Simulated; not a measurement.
# Pt3V, PBE with spin-orbit coupling: a self-consistent calculation at fixed positions

Program: an electronic-structure code (development build), plane waves with its own PAW datasets. The cell is a known structure type with other elements put in, then strained and with its atoms displaced. It was generated, and needn't be a real material.

## Input

Lengths are in Å, energies in eV and positions fractional. Keys for the starting density, mixing and convergence are left out.

```yaml
crystal:
  lattice:
    - [-0.038052, 3.695865, -0.145223]
    - [3.846503, -0.038052, -0.007447]
    - [1.91173, 1.975243, -3.974411]
  atoms:
    - { symbol: Pt, position: [0.583724, 0.489667, 0.969948] }
    - { symbol: Pt, position: [0.804663, 0.292414, 0.469892] }
    - { symbol: Pt, position: [0.199752, 0.724408, 0.53719] }
    - { symbol: V, position: [0.017895, 0.050016, 0.970869], spin: 2, spin_axis: [0.39561, 0.40875, -0.82245] }
kpoints:
  mp_grid: { grid: [6, 5, 5], shift: [0.5, 0.5, 0.5] }
magnetization:
  noncollinear: true
  spin_orbit: true
scf:
  occupations: { method: fermi_dirac }
hamiltonian:
  pseudopotentials: { kind: paw_fr }
  xc: pbe
basis:
  ecutwfc: 420
```

## Result

- Free energy: -40583.7395 eV per cell, -10145.9349 eV per atom (its zero depends on the PAW datasets)
- Energy extrapolated to zero smearing: -40583.6812 eV per cell
- Valence electrons: 67
- k-points at the start of the run: 150
- Spin: spinor wavefunctions, with every site's spin moment under 0.01 μB

Electrons near each atom are the smooth valence density's integral over a sphere (radii in Å: Pt 1.40, V 1.40). The spheres may overlap, only waves up to 11 Å⁻¹ are summed, and the values aren't ionic charges.

| Atom | Electrons |
|---|---|
| Pt 1 | 17.75 |
| Pt 2 | 17.42 |
| Pt 3 | 17.78 |
| V 4 | 12.66 |

Long-wave Fourier components of the smooth valence density, as its integral over the cell times exp(-iG·r), in electrons:

| h k l | d, Å | Re | Im |
|---|---|---|---|
| 0 0 1 | 3.889 | -3.18 | 4.83 |
| 0 1 1 | 3.454 | -2.65 | -4.27 |
| 0 1 0 | 3.441 | -8.58 | -3.39 |
| 1 0 1 | 3.436 | -5.17 | 4.79 |
| 1 0 0 | 3.237 | 6.23 | 4.75 |
| 1 -1 0 | 2.689 | -3.72 | -4.61 |
| 1 1 1 | 2.635 | -1.45 | -2.79 |
| 1 -1 1 | 2.268 | 28.6 | -0.33 |
| 1 1 2 | 2.243 | 29.1 | -2.71 |
| 1 0 2 | 2.202 | -2.65 | 2.84 |
| 1 -1 -1 | 2.159 | 24.9 | -4.12 |
| 0 1 2 | 2.155 | 2.65 | -3.12 |
| 0 1 -1 | 2.145 | 4.19 | -2.27 |
| 1 1 0 | 2.125 | 23.8 | -6.41 |

This state isn't known to be the ground state.
